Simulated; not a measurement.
# O6H6Y2, a composed functional: a self-consistent calculation at fixed positions

Program: an electronic-structure code (development build), plane waves with its own PAW datasets. The cell matches entry 4031388 of the Crystallography Open Database, at 1.049 times its volume per atom.

## Input

Lengths are in Å, energies in eV and positions fractional. Keys for the starting density, mixing and convergence are left out.

```yaml
crystal:
  lattice:
    - [6.36130258, 0.0, 0.0]
    - [-3.18065129, 5.50905466, 0.0]
    - [0.0, 0.0, 3.60077565]
  atoms:
    - { symbol: O, position: [0.3958, 0.3116, 0.25] }
    - { symbol: O, position: [0.0842, 0.3958, 0.75] }
    - { symbol: O, position: [0.6884, 0.0842, 0.25] }
    - { symbol: O, position: [0.6042, 0.6884, 0.75] }
    - { symbol: O, position: [0.9158, 0.6042, 0.25] }
    - { symbol: O, position: [0.3116, 0.9158, 0.75] }
    - { symbol: H, position: [0.28, 0.17, 0.25] }
    - { symbol: H, position: [0.11, 0.28, 0.75] }
    - { symbol: H, position: [0.83, 0.11, 0.25] }
    - { symbol: H, position: [0.72, 0.83, 0.75] }
    - { symbol: H, position: [0.89, 0.72, 0.25] }
    - { symbol: H, position: [0.17, 0.89, 0.75] }
    - { symbol: "Y", position: [0.33333, 0.66667, 0.25] }
    - { symbol: "Y", position: [0.66666, 0.33333, 0.75] }
kpoints:
  mp_grid: { grid: [3, 3, 5], shift: [0.0, 0.0, 0.5] }
magnetization:
  spin_polarized: false
scf:
  occupations: { method: cold, width: 0.0112 }
  lower_state_search: "off"
hamiltonian:
  pseudopotentials: { kind: paw }
  xc: { exchange: r2scan, correlation: pbe }
basis:
  ecutwfc: 500
```

## Result

- Free energy: -11236.8179 eV per cell, -802.6298 eV per atom (its zero depends on the PAW datasets)
- Energy extrapolated to zero smearing: -11236.8179 eV per cell
- Valence electrons: 64
- k-points at the start of the run: 9
- Spin: not polarised

Electrons near each atom are the smooth valence density's integral over a sphere (radii in Å: O 0.95, H 0.66, Y 1.40). The spheres may overlap, only waves up to 11 Å⁻¹ are summed, and the values aren't ionic charges.

| Atom | Electrons |
|---|---|
| O 1 | 6.05 |
| O 2 | 6.05 |
| O 3 | 6.05 |
| O 4 | 6.05 |
| O 5 | 6.05 |
| O 6 | 6.05 |
| H 7 | 1.51 |
| H 8 | 1.51 |
| H 9 | 1.51 |
| H 10 | 1.51 |
| H 11 | 1.51 |
| H 12 | 1.51 |
| Y 13 | 8.71 |
| Y 14 | 8.71 |

Long-wave Fourier components of the smooth valence density, as its integral over the cell times exp(-iG·r), in electrons:

| h k l | d, Å | Re | Im |
|---|---|---|---|
| 0 1 0 | 5.509 | -10.3 | 0.00 |
| 1 0 0 | 5.509 | -10.3 | 0.00 |
| 1 -1 0 | 5.509 | -10.3 | 0.00 |
| 1 1 0 | 3.181 | -0.53 | 0.00 |
| 1 -2 0 | 3.181 | -0.53 | 0.00 |
| 2 -1 0 | 3.181 | -0.53 | 0.00 |
| 0 1 1 | 3.014 | 0.92 | 0.00 |
| 0 1 -1 | 3.014 | -0.92 | 0.00 |
| 1 0 1 | 3.014 | -0.92 | 0.00 |
| 1 0 -1 | 3.014 | 0.92 | 0.00 |
| 1 -1 1 | 3.014 | 0.92 | 0.00 |
| 1 -1 -1 | 3.014 | -0.92 | 0.00 |
| 0 2 0 | 2.755 | -5.87 | 0.00 |
| 2 0 0 | 2.755 | -5.87 | 0.00 |

This state isn't known to be the ground state.
